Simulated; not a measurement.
# Au5ZnS, a composed functional: a self-consistent calculation at fixed positions

Program: an electronic-structure code (development build), plane waves with its own PAW datasets. The cell is a known structure type with other elements put in, at an estimated volume, with no exact symmetry. It was generated, and needn't be a real material.

## Input

Lengths are in Å, energies in eV and positions fractional. Keys for the starting density, mixing and convergence are left out.

```yaml
crystal:
  lattice:
    - [4.19794331, -0.00943119, 0.02982567]
    - [-0.00943119, 4.09634274, -0.02464577]
    - [0.05238458, -0.04328645, 7.2332322]
  atoms:
    - { symbol: Au, position: [0.497879, 0.999506, 0.738685] }
    - { symbol: Au, position: [0.013629, 0.518767, 0.744319] }
    - { symbol: Au, position: [0.495718, 0.996092, 0.290975] }
    - { symbol: Au, position: [0.995025, 0.483518, 0.281398] }
    - { symbol: Au, position: [0.017177, 0.97755, 0.995669] }
    - { symbol: Zn, position: [0.478455, 0.487216, 0.999628] }
    - { symbol: S, position: [0.978549, 0.013544, 0.505086] }
kpoints:
  mp_grid: { grid: [4, 5, 3], shift: [0.5, 0.5, 0.5] }
magnetization:
  spin_polarized: false
scf:
  occupations: { method: gaussian, width: 0.0137 }
  lower_state_search: "off"
hamiltonian:
  pseudopotentials: { kind: paw }
  xc:
    exchange: { pbe: { weight: 1.0, kappa: 0.817, mu: 0.2465 } }
    correlation: pbe
total_charge: 2
basis:
  ecutwfc: 420
```

## Result

- Free energy: -70231.9453 eV per cell, -10033.1350 eV per atom (its zero depends on the PAW datasets)
- Energy extrapolated to zero smearing: -70231.9451 eV per cell
- Valence electrons: 111
- k-points at the start of the run: 30
- Spin: not polarised

Electrons near each atom are the smooth valence density's integral over a sphere (radii in Å: Au 1.40, Zn 1.40, S 1.32). The spheres may overlap, only waves up to 11 Å⁻¹ are summed, and the values aren't ionic charges.

| Atom | Electrons |
|---|---|
| Au 1 | 17.67 |
| Au 2 | 17.70 |
| Au 3 | 17.61 |
| Au 4 | 17.62 |
| Au 5 | 17.71 |
| Zn 6 | 10.97 |
| S 7 | 5.15 |

Long-wave Fourier components of the smooth valence density, as its integral over the cell times exp(-iG·r), in electrons:

| h k l | d, Å | Re | Im |
|---|---|---|---|
| 0 0 1 | 7.232 | 13.6 | 1.51 |
| 1 0 0 | 4.198 | 8.52 | -3.78 |
| 0 1 0 | 4.096 | 8.52 | 1.55 |
| 1 0 1 | 3.653 | 3.77 | -2.84 |
| 0 0 2 | 3.616 | -24.9 | 9.53 |
| 1 0 -1 | 3.608 | 0.90 | -3.31 |
| 0 1 -1 | 3.583 | 2.36 | 0.93 |
| 0 1 1 | 3.546 | -3.04 | 2.16 |
| 1 -1 0 | 2.938 | -24.1 | -1.53 |
| 1 1 0 | 2.925 | -23.4 | 2.29 |
| 1 0 2 | 2.759 | 4.32 | -0.98 |
| 1 -1 1 | 2.740 | 23.4 | -2.94 |
| 0 1 -2 | 2.727 | 4.91 | -0.61 |
| 1 0 -2 | 2.720 | 4.14 | -0.97 |

This state isn't known to be the ground state.
